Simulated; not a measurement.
# ThTe, PBE: a self-consistent calculation at fixed positions

Program: an electronic-structure code (development build), plane waves with its own PAW datasets. The cell is strained, with displaced atoms. It was generated, and needn't be a real material.

## Input

Lengths are in Å, energies in eV and positions fractional. Keys for the starting density, mixing and convergence are left out.

```yaml
crystal:
  lattice:
    - [3.90885, 0.028589, 0.026847]
    - [0.028589, 3.809842, 0.001228]
    - [0.026847, 0.001228, 3.854162]
  atoms:
    - { symbol: Th, position: [0.949816, 0.001512, 0.033944] }
    - { symbol: Te, position: [0.526666, 0.487726, 0.453057] }
kpoints:
  mp_grid: { grid: [5, 5, 5], shift: [0.5, 0.5, 0.5] }
magnetization:
  spin_polarized: false
scf:
  occupations: { method: methfessel_paxton, width: 0.1995 }
  lower_state_search: "off"
hamiltonian:
  pseudopotentials: { kind: paw }
  xc: pbe
basis:
  ecutwfc: 420
```

## Result

- Free energy: -20215.2799 eV per cell, -10107.6399 eV per atom (its zero depends on the PAW datasets)
- Energy extrapolated to zero smearing: -20215.2806 eV per cell
- Valence electrons: 28
- k-points at the start of the run: 63
- Spin: not polarised

Electrons near each atom are the smooth valence density's integral over a sphere (radii in Å: Th 1.40, Te 1.40). The spheres may overlap, only waves up to 11 Å⁻¹ are summed, and the values aren't ionic charges.

| Atom | Electrons |
|---|---|
| Th 1 | 8.60 |
| Te 2 | 14.29 |

Long-wave Fourier components of the smooth valence density, as its integral over the cell times exp(-iG·r), in electrons:

| h k l | d, Å | Re | Im |
|---|---|---|---|
| 1 0 0 | 3.908 | -5.67 | 3.80 |
| 0 0 1 | 3.854 | -5.18 | -4.58 |
| 0 1 0 | 3.809 | -5.51 | -0.93 |
| 1 0 1 | 2.763 | 11.8 | 1.43 |
| 1 1 0 | 2.748 | 11.6 | 0.15 |
| 1 0 -1 | 2.725 | 10.2 | -2.30 |
| 0 1 1 | 2.710 | 10.8 | 2.43 |
| 0 1 -1 | 2.709 | 11.2 | -1.24 |
| 1 -1 0 | 2.708 | 11.1 | -1.12 |
| 1 1 1 | 2.248 | -5.13 | -1.26 |
| 1 1 -1 | 2.227 | -4.94 | 3.32 |
| 1 -1 1 | 2.225 | -5.24 | -0.17 |
| 1 -1 -1 | 2.206 | -4.46 | 4.19 |
| 2 0 0 | 1.954 | 6.22 | -1.30 |

This state isn't known to be the ground state.
